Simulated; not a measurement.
# BH2, B3LYP: a self-consistent calculation at fixed positions

Program: an electronic-structure code (development build), plane waves with its own PAW datasets. The system is an isolated atom, molecule or cluster in a periodic box.

## Input

Lengths are in Å, energies in eV and positions fractional. Keys for the starting density, mixing and convergence are left out.

```yaml
crystal:
  lattice:
    - [9.045753, 0.0, 0.0]
    - [0.0, 8.410963, 0.0]
    - [0.0, 0.0, 8.533858]
  atoms:
    - { symbol: B, position: [0.514422961, 0.53647049, 0.509776122], spin: 1.0 }
    - { symbol: H, position: [0.397509441, 0.48944665, 0.53720876], spin: 0.0 }
    - { symbol: H, position: [0.602490559, 0.46352951, 0.46279124], spin: 0.0 }
kpoints:
  mp_grid: { grid: [1, 1, 1], shift: [0, 0, 0] }
magnetization:
  spin_polarized: true
scf:
  occupations: { method: fermi_dirac }
hamiltonian:
  pseudopotentials: { kind: paw }
  xc: b3lyp
basis:
  ecutwfc: 420
```

## Result

- Free energy: -185.8502 eV per cell, -61.9501 eV per atom (its zero depends on the PAW datasets)
- Valence electrons: 5
- k-points at the start of the run: 1
- Spin: collinear
- Total spin moment of the cell: about 1.0 μB

Electrons near each atom are the smooth valence density's integral over a sphere (radii in Å: B 1.15, H 0.66). The spheres may overlap, only waves up to 11 Å⁻¹ are summed, and the values aren't ionic charges. The spin moments are the program's own, from other spheres that don't overlap.

| Atom | Electrons | Spin moment, μB |
|---|---|---|
| B 1 | 2.89 | 0.08 |
| H 2 | 0.83 | 0.01 |
| H 3 | 0.89 | 0.01 |

Long-wave Fourier components of the smooth valence density, as its integral over the cell times exp(-iG·r), in electrons:

| h k l | d, Å | Re | Im |
|---|---|---|---|
| 1 0 0 | 9.046 | -4.22 | 0.25 |
| 0 0 1 | 8.534 | -4.58 | 0.18 |
| 0 1 0 | 8.411 | -4.42 | 0.37 |
| 1 0 1 | 6.207 | 4.16 | -0.39 |
| 1 0 -1 | 6.207 | 3.60 | -0.06 |
| 1 1 0 | 6.160 | 3.74 | -0.55 |
| 1 -1 0 | 6.160 | 3.71 | 0.17 |
| 0 1 1 | 5.990 | 3.95 | -0.47 |
| 0 1 -1 | 5.990 | 4.18 | -0.18 |
| 1 1 1 | 4.995 | -3.62 | 0.60 |
| 1 1 -1 | 4.995 | -3.29 | 0.40 |
| 1 -1 1 | 4.995 | -3.79 | 0.03 |
| 1 -1 -1 | 4.995 | -3.06 | -0.30 |
| 2 0 0 | 4.523 | 2.43 | -0.36 |

This state isn't known to be the ground state.
